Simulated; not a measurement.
# Na2O8Te2Ca2, PBE: a self-consistent calculation at fixed positions

Program: an electronic-structure code (development build), plane waves with its own PAW datasets. The cell is a known structure type with other elements put in, then strained and with its atoms displaced. It was generated, and needn't be a real material.

## Input

Lengths are in Å, energies in eV and positions fractional. Keys for the starting density, mixing and convergence are left out.

```yaml
crystal:
  lattice:
    - [3.146523, 5.033167, 0.000248]
    - [3.172838, -5.049829, 0.009264]
    - [-0.011564, 0.00694, -7.843567]
  atoms:
    - { symbol: Na, position: [0.493223, 0.485066, 0.010089] }
    - { symbol: Na, position: [0.49454, 0.498739, 0.488763] }
    - { symbol: O, position: [0.265088, 0.739464, 0.448919] }
    - { symbol: O, position: [0.756091, 0.256166, 0.937288] }
    - { symbol: O, position: [0.746343, 0.243689, 0.556441] }
    - { symbol: O, position: [0.252247, 0.740644, 0.052947] }
    - { symbol: O, position: [0.710409, 0.816488, 0.739638] }
    - { symbol: O, position: [0.293999, 0.184711, 0.258899] }
    - { symbol: O, position: [0.817759, 0.70896, 0.256527] }
    - { symbol: O, position: [0.182117, 0.306644, 0.743758] }
    - { symbol: Te, position: [0.838867, 0.155624, 0.74279] }
    - { symbol: Te, position: [0.141112, 0.835086, 0.267289] }
    - { symbol: Ca, position: [0.158788, 0.820783, 0.749909] }
    - { symbol: Ca, position: [0.830557, 0.16247, 0.253577] }
kpoints:
  mp_grid: { grid: [4, 4, 3], shift: [0.5, 0.0, 0.0] }
magnetization:
  spin_polarized: false
scf:
  occupations: { method: fermi_dirac }
  lower_state_search: "off"
hamiltonian:
  pseudopotentials: { kind: paw }
  xc: pbe
basis:
  ecutwfc: 420
```

## Result

- Free energy: -25104.8361 eV per cell, -1793.2026 eV per atom (its zero depends on the PAW datasets)
- Energy extrapolated to zero smearing: -25104.7707 eV per cell
- Valence electrons: 118
- k-points at the start of the run: 24
- Spin: not polarised

Electrons near each atom are the smooth valence density's integral over a sphere (radii in Å: Na 1.40, O 0.95, Te 1.40, Ca 1.40). The spheres may overlap, only waves up to 11 Å⁻¹ are summed, and the values aren't ionic charges.

| Atom | Electrons |
|---|---|
| Na 1 | 8.20 |
| Na 2 | 8.25 |
| O 3 | 5.74 |
| O 4 | 5.75 |
| O 5 | 5.82 |
| O 6 | 5.60 |
| O 7 | 5.70 |
| O 8 | 5.67 |
| O 9 | 5.81 |
| O 10 | 5.69 |
| Te 11 | 15.94 |
| Te 12 | 15.54 |
| Ca 13 | 8.26 |
| Ca 14 | 8.25 |

Long-wave Fourier components of the smooth valence density, as its integral over the cell times exp(-iG·r), in electrons:

| h k l | d, Å | Re | Im |
|---|---|---|---|
| 0 0 1 | 7.843 | -3.65 | -0.56 |
| 0 1 0 | 5.367 | 5.74 | 0.20 |
| 1 0 0 | 5.342 | 8.23 | 0.49 |
| 1 -1 0 | 5.041 | -6.81 | 1.35 |
| 0 1 -1 | 4.437 | -16.6 | -1.84 |
| 0 1 1 | 4.422 | 13.6 | -0.45 |
| 1 0 -1 | 4.418 | 14.5 | -0.45 |
| 1 0 1 | 4.412 | -15.4 | 0.81 |
| 1 -1 1 | 4.244 | -22.9 | -3.32 |
| 1 -1 -1 | 4.238 | 22.6 | 2.16 |
| 0 0 2 | 3.922 | -25.2 | 1.91 |
| 0 1 -2 | 3.172 | -28.9 | -1.02 |
| 1 0 -2 | 3.164 | -34.4 | -3.00 |
| 0 1 2 | 3.161 | -32.2 | -0.37 |

This state isn't known to be the ground state.
